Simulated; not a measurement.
# Ti2H3Fe2, LDA +U with spin-orbit coupling: a self-consistent calculation at fixed positions

Program: an electronic-structure code (development build), plane waves with its own PAW datasets. The cell is a crystal's, with a point defect. It was generated, and needn't be a real material.

## Input

Lengths are in Å, energies in eV and positions fractional. Keys for the starting density, mixing and convergence are left out.

```yaml
crystal:
  lattice:
    - [4.896825, 0.238443, -0.108974]
    - [-0.363524, 4.261371, 0.137861]
    - [-0.065621, 0.075728, 2.717277]
  atoms:
    - { symbol: Ti, position: [0.294919, 0.229108, 0.544821], spin: 1, spin_axis: [-0.02413, 0.02785, 0.99932] }
    - { symbol: Ti, position: [0.746012, 0.760115, 0.443744], spin: 1, spin_axis: [-0.02413, 0.02785, 0.99932] }
    - { symbol: H, position: [0.515166, 0.000909, 0.995283] }
    - { symbol: H, position: [0.036173, 0.514399, 0.467275] }
    - { symbol: H, position: [0.482923, 0.47379, 0.00792] }
    - { symbol: Fe, position: [0.203027, 0.721482, 0.053625], spin: 4, spin_axis: [-0.02413, 0.02785, 0.99932] }
    - { symbol: Fe, position: [0.795354, 0.259443, 0.019919], spin: 4, spin_axis: [-0.02413, 0.02785, 0.99932] }
kpoints:
  mp_grid: { grid: [4, 4, 7], shift: [0.0, 0.5, 0.5] }
magnetization:
  noncollinear: true
  spin_orbit: true
scf:
  occupations: { method: fermi_dirac, width: 0.1119 }
hamiltonian:
  pseudopotentials: { kind: paw_fr }
  xc: lda
  hubbard:
    projectors: all-electron-ortho-atomic
    sites: [{ species: Ti, l: d, u_eff: 6.17 }]
total_charge: -2
basis:
  ecutwfc: 420
```

## Result

- Free energy: -13743.9122 eV per cell, -1963.4160 eV per atom (its zero depends on the PAW datasets)
- Energy extrapolated to zero smearing: -13743.8542 eV per cell
- Valence electrons: 61
- k-points at the start of the run: 112
- Spin: spinor wavefunctions
- Total spin moment of the cell: about (0.7, 0.2, 0.2) μB

Electrons near each atom are the smooth valence density's integral over a sphere (radii in Å: Ti 1.40, H 0.66, Fe 1.40). The spheres may overlap, only waves up to 11 Å⁻¹ are summed, and the values aren't ionic charges. The spin moments are the program's own, under a smooth weight round each atom that overlaps its neighbours', so an atom can show some of a neighbour's spin and they needn't add up to the total.

| Atom | Electrons | Spin moment (x, y, z), μB |
|---|---|---|
| Ti 1 | 11.83 | 0.41, 0.43, -0.87 |
| Ti 2 | 11.80 | 0.37, -0.24, 1.10 |
| H 3 | 0.78 | 0.09, 0.03, 0.01 |
| H 4 | 0.81 | 0.06, 0.01, 0.03 |
| H 5 | 0.78 | 0.08, 0.05, -0.07 |
| Fe 6 | 16.79 | -0.11, -0.06, 0.08 |
| Fe 7 | 16.68 | -0.10, 0.02, -0.16 |

Eigenvalues of the Hubbard occupation matrices (spin and orbital together):

- Ti 1 3d: 0.12 0.14 0.18 0.20 0.24 0.27 0.29 0.40 0.74 0.79
- Ti 2 3d: 0.12 0.14 0.15 0.16 0.21 0.24 0.24 0.48 0.76 0.83

Long-wave Fourier components of the smooth valence density, as its integral over the cell times exp(-iG·r), in electrons:

| h k l | d, Å | Re | Im |
|---|---|---|---|
| 1 0 0 | 4.896 | 4.29 | 0.22 |
| 0 1 0 | 4.268 | -2.18 | -0.21 |
| 1 -1 0 | 3.274 | -9.48 | -1.07 |
| 1 1 0 | 3.164 | 5.96 | 3.39 |
| 0 0 1 | 2.711 | 8.85 | -5.61 |
| 2 0 0 | 2.448 | -26.8 | 2.60 |
| 1 0 -1 | 2.416 | 3.98 | 2.33 |
| 0 1 1 | 2.354 | 2.89 | 0.24 |
| 1 0 1 | 2.330 | 7.15 | -1.29 |
| 0 1 -1 | 2.229 | -8.00 | -1.47 |
| 1 -1 -1 | 2.170 | -27.3 | -1.09 |
| 2 -1 0 | 2.156 | -12.4 | 1.64 |
| 0 2 0 | 2.134 | -26.2 | -2.74 |
| 2 1 0 | 2.093 | 13.0 | 0.28 |

This state isn't known to be the ground state.
